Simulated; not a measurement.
# Mo2Rh6, PBE: a self-consistent calculation at fixed positions

Program: an electronic-structure code (development build), plane waves with its own PAW datasets. The cell matches entry 1523677 of the Crystallography Open Database, at 1.050 times its volume per atom.

## Input

Lengths are in Å, energies in eV and positions fractional. Keys for the starting density, mixing and convergence are left out.

```yaml
crystal:
  lattice:
    - [2.772706, 4.802464, 0.0]
    - [-2.772706, 4.802464, 0.0]
    - [0.0, 0.0, 4.421288]
  atoms:
    - { symbol: Mo, position: [0.3333, 0.3334, 0.25] }
    - { symbol: Mo, position: [0.6666, 0.6667, 0.75] }
    - { symbol: Rh, position: [0.833, 0.833, 0.25] }
    - { symbol: Rh, position: [0.167, 0.666, 0.75] }
    - { symbol: Rh, position: [0.334, 0.833, 0.25] }
    - { symbol: Rh, position: [0.167, 0.167, 0.75] }
    - { symbol: Rh, position: [0.833, 0.334, 0.25] }
    - { symbol: Rh, position: [0.666, 0.167, 0.75] }
kpoints:
  mp_grid: { grid: [4, 4, 4], shift: [0.0, 0.0, 0.5] }
magnetization:
  spin_polarized: false
scf:
  occupations: { method: fermi_dirac }
  lower_state_search: "off"
hamiltonian:
  pseudopotentials: { kind: paw }
  xc: pbe
basis:
  ecutwfc: 420
```

## Result

- Free energy: -48331.4968 eV per cell, -6041.4371 eV per atom (its zero depends on the PAW datasets)
- Energy extrapolated to zero smearing: -48331.3886 eV per cell
- Valence electrons: 130
- k-points at the start of the run: 14
- Spin: not polarised

Electrons near each atom are the smooth valence density's integral over a sphere (radii in Å: Mo 1.40, Rh 1.40). The spheres may overlap, only waves up to 11 Å⁻¹ are summed, and the values aren't ionic charges.

| Atom | Electrons |
|---|---|
| Mo 1 | 12.63 |
| Mo 2 | 12.63 |
| Rh 3 | 16.39 |
| Rh 4 | 16.40 |
| Rh 5 | 16.40 |
| Rh 6 | 16.39 |
| Rh 7 | 16.40 |
| Rh 8 | 16.40 |

Long-wave Fourier components of the smooth valence density, as its integral over the cell times exp(-iG·r), in electrons:

| h k l | d, Å | Re | Im |
|---|---|---|---|
| 0 1 0 | 4.803 | 2.97 | 0.00 |
| 1 0 0 | 4.803 | 2.97 | 0.00 |
| 1 1 0 | 4.803 | 2.97 | 0.00 |
| 0 1 1 | 3.253 | 5.49 | 0.00 |
| 0 1 -1 | 3.253 | -5.49 | 0.00 |
| 1 0 1 | 3.253 | 5.49 | 0.00 |
| 1 0 -1 | 3.253 | -5.49 | 0.00 |
| 1 1 1 | 3.253 | -5.49 | 0.00 |
| 1 1 -1 | 3.253 | 5.49 | 0.00 |
| 1 -1 0 | 2.773 | -5.86 | 0.01 |
| 1 2 0 | 2.773 | -5.86 | 0.00 |
| 2 1 0 | 2.773 | -5.86 | 0.00 |
| 0 2 0 | 2.401 | -31.3 | 0.00 |
| 2 0 0 | 2.401 | -31.3 | 0.00 |

This state isn't known to be the ground state.
